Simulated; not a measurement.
# Pd2F4, PBE: a self-consistent calculation at fixed positions

Program: an electronic-structure code (development build), plane waves with its own PAW datasets. The cell is strained, with displaced atoms. It was generated, and needn't be a real material.

## Input

Lengths are in Å, energies in eV and positions fractional. Keys for the starting density, mixing and convergence are left out.

```yaml
crystal:
  lattice:
    - [4.9491, 0.002058, -0.000557]
    - [0.002058, 4.94769, -0.001628]
    - [-0.00038, -0.001112, 3.379633]
  atoms:
    - { symbol: Pd, position: [0.008004, 0.009456, 0.99397] }
    - { symbol: Pd, position: [0.501074, 0.495867, 0.496325] }
    - { symbol: F, position: [0.345653, 0.312627, 0.026358] }
    - { symbol: F, position: [0.188123, 0.768289, 0.475819] }
    - { symbol: F, position: [0.69368, 0.73997, 0.014178] }
    - { symbol: F, position: [0.77269, 0.195035, 0.541308] }
kpoints:
  mp_grid: { grid: [4, 4, 5], shift: [0.5, 0.5, 0.0] }
magnetization:
  spin_polarized: false
scf:
  occupations: { method: fermi_dirac }
  lower_state_search: "off"
hamiltonian:
  pseudopotentials: { kind: paw }
  xc: pbe
basis:
  ecutwfc: 420
```

## Result

- Free energy: -17174.1463 eV per cell, -2862.3577 eV per atom (its zero depends on the PAW datasets)
- Energy extrapolated to zero smearing: -17174.0700 eV per cell
- Valence electrons: 64
- k-points at the start of the run: 40
- Spin: not polarised

Electrons near each atom are the smooth valence density's integral over a sphere (radii in Å: Pd 1.40, F 0.96). The spheres may overlap, only waves up to 11 Å⁻¹ are summed, and the values aren't ionic charges.

| Atom | Electrons |
|---|---|
| Pd 1 | 16.99 |
| Pd 2 | 17.24 |
| F 3 | 6.69 |
| F 4 | 6.66 |
| F 5 | 6.65 |
| F 6 | 6.67 |

Long-wave Fourier components of the smooth valence density, as the integral over the cell of the density times exp(-iG·r), in electrons:

| h k l | d, Å | Re | Im |
|---|---|---|---|
| 1 0 0 | 4.949 | -2.48 | 0.51 |
| 0 1 0 | 4.948 | 0.07 | -0.43 |
| 1 1 0 | 3.501 | 28.2 | 4.10 |
| 1 -1 0 | 3.498 | 26.5 | 0.09 |
| 0 0 1 | 3.380 | 0.17 | -0.67 |
| 0 1 -1 | 2.792 | 15.5 | -1.70 |
| 1 0 -1 | 2.791 | 16.7 | -1.40 |
| 1 0 1 | 2.791 | 12.1 | 0.99 |
| 0 1 1 | 2.790 | 18.9 | 1.07 |
| 2 0 0 | 2.474 | 6.07 | -1.78 |
| 0 2 0 | 2.474 | 2.92 | 0.18 |
| 1 1 -1 | 2.432 | -16.3 | -2.88 |
| 1 -1 1 | 2.431 | 16.3 | -0.57 |
| 1 1 1 | 2.431 | -15.4 | 0.05 |

This state isn't known to be the ground state.
